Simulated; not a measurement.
# Pt4Al2Pd4, PBE: a self-consistent calculation at fixed positions

Program: an electronic-structure code (development build), plane waves with its own PAW datasets. The cell is a known structure type with other elements put in, then strained and with its atoms displaced. It was generated, and needn't be a real material.

## Input

Lengths are in Å, energies in eV and positions fractional. Keys for the starting density, mixing and convergence are left out.

```yaml
crystal:
  lattice:
    - [4.499305, 2.76683, 0.0114]
    - [4.407491, -2.610041, 0.141204]
    - [1.329149, 0.196508, -7.02918]
  atoms:
    - { symbol: Pt, position: [0.270486, 0.999916, 0.011021] }
    - { symbol: Pt, position: [0.969037, 0.775503, 0.523662] }
    - { symbol: Pt, position: [0.725561, 0.066756, 0.993174] }
    - { symbol: Pt, position: [0.972511, 0.258664, 0.504425] }
    - { symbol: Al, position: [0.054085, 0.925405, 0.751001] }
    - { symbol: Al, position: [0.90151, 0.115348, 0.242125] }
    - { symbol: Pd, position: [0.487161, 0.227469, 0.648482] }
    - { symbol: Pd, position: [0.734118, 0.54696, 0.870763] }
    - { symbol: Pd, position: [0.541022, 0.789334, 0.324783] }
    - { symbol: Pd, position: [0.217273, 0.460377, 0.161105] }
kpoints:
  mp_grid: { grid: [4, 4, 3], shift: [0.5, 0.5, 0.0] }
magnetization:
  spin_polarized: false
scf:
  occupations: { method: fermi_dirac }
  lower_state_search: "off"
hamiltonian:
  pseudopotentials: { kind: paw }
  xc: pbe
basis:
  ecutwfc: 420
```

## Result

- Free energy: -79057.5979 eV per cell, -7905.7598 eV per atom (its zero depends on the PAW datasets)
- Energy extrapolated to zero smearing: -79057.4919 eV per cell
- Valence electrons: 150
- k-points at the start of the run: 24
- Spin: not polarised

Electrons near each atom are the smooth valence density's integral over a sphere (radii in Å: Pt 1.40, Al 1.40, Pd 1.40). The spheres may overlap, only waves up to 11 Å⁻¹ are summed, and the values aren't ionic charges.

| Atom | Electrons |
|---|---|
| Pt 1 | 17.29 |
| Pt 2 | 17.38 |
| Pt 3 | 17.43 |
| Pt 4 | 17.35 |
| Al 5 | 3.65 |
| Al 6 | 3.20 |
| Pd 7 | 17.16 |
| Pd 8 | 17.21 |
| Pd 9 | 17.08 |
| Pd 10 | 17.16 |

Long-wave Fourier components of the smooth valence density, as its integral over the cell times exp(-iG·r), in electrons:

| h k l | d, Å | Re | Im |
|---|---|---|---|
| 0 0 1 | 7.045 | 3.05 | -1.04 |
| 1 0 0 | 4.633 | -0.60 | 8.41 |
| 0 1 0 | 4.529 | 8.57 | -5.91 |
| 1 1 0 | 4.389 | -13.5 | -0.01 |
| 1 0 1 | 4.127 | -33.9 | -3.58 |
| 1 1 1 | 4.042 | -4.18 | 1.41 |
| 0 1 1 | 3.890 | 19.5 | -1.71 |
| 0 1 -1 | 3.734 | -9.48 | -2.38 |
| 1 0 -1 | 3.657 | 3.86 | -3.19 |
| 0 0 2 | 3.522 | 29.1 | -5.76 |
| 1 1 -1 | 3.473 | 4.69 | -11.8 |
| 1 1 2 | 3.004 | 48.1 | -1.27 |
| 1 0 2 | 3.000 | -0.68 | 1.61 |
| 0 1 2 | 2.843 | 1.07 | -8.17 |

This state isn't known to be the ground state.
